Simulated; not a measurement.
# Rh3Ti, r2SCAN: a self-consistent calculation at fixed positions

Program: an electronic-structure code (development build), plane waves with its own PAW datasets. The cell is a known structure type with other elements put in, at an estimated volume. It was generated, and needn't be a real material.

## Input

Lengths are in Å, energies in eV and positions fractional. Keys for the starting density, mixing and convergence are left out.

```yaml
crystal:
  lattice:
    - [3.749383, 0.0, 0.0]
    - [0.0, 3.749383, 0.0]
    - [0.0, 0.0, 3.749383]
  atoms:
    - { symbol: Rh, position: [0.0, 0.5, 0.5] }
    - { symbol: Rh, position: [0.5, 0.0, 0.5] }
    - { symbol: Rh, position: [0.5, 0.5, 0.0] }
    - { symbol: Ti, position: [0.0, 0.0, 0.0] }
kpoints:
  mp_grid: { grid: [5, 5, 5], shift: [0.0, 0.0, 0.0] }
magnetization:
  spin_polarized: false
scf:
  occupations: { method: methfessel_paxton, width: 0.2353 }
  lower_state_search: "off"
hamiltonian:
  pseudopotentials: { kind: paw }
  xc: r2scan
basis:
  ecutwfc: 500
```

## Result

- Free energy: -21752.7619 eV per cell, -5438.1905 eV per atom (its zero depends on the PAW datasets)
- Energy extrapolated to zero smearing: -21752.7594 eV per cell
- Valence electrons: 63
- k-points at the start of the run: 10
- Spin: not polarised

Electrons near each atom are the smooth valence density's integral over a sphere (radii in Å: Rh 1.40, Ti 1.40). The spheres may overlap, only waves up to 11 Å⁻¹ are summed, and the values aren't ionic charges.

| Atom | Electrons |
|---|---|
| Rh 1 | 16.66 |
| Rh 2 | 16.66 |
| Rh 3 | 16.66 |
| Ti 4 | 11.30 |

Long-wave Fourier components of the smooth valence density, as its integral over the cell times exp(-iG·r), in electrons:

| h k l | d, Å | Re | Im |
|---|---|---|---|
| 0 0 1 | 3.749 | -4.02 | 0.00 |
| 0 1 0 | 3.749 | -4.02 | 0.00 |
| 1 0 0 | 3.749 | -4.02 | 0.00 |
| 0 1 1 | 2.651 | -3.03 | 0.00 |
| 0 1 -1 | 2.651 | -3.03 | 0.00 |
| 1 0 1 | 2.651 | -3.03 | 0.00 |
| 1 0 -1 | 2.651 | -3.03 | 0.00 |
| 1 1 0 | 2.651 | -3.03 | 0.00 |
| 1 -1 0 | 2.651 | -3.03 | 0.00 |
| 1 1 1 | 2.165 | 27.6 | 0.00 |
| 1 1 -1 | 2.165 | 27.6 | 0.00 |
| 1 -1 1 | 2.165 | 27.6 | 0.00 |
| 1 -1 -1 | 2.165 | 27.6 | 0.00 |
| 0 0 2 | 1.875 | 22.3 | 0.00 |

This state isn't known to be the ground state.
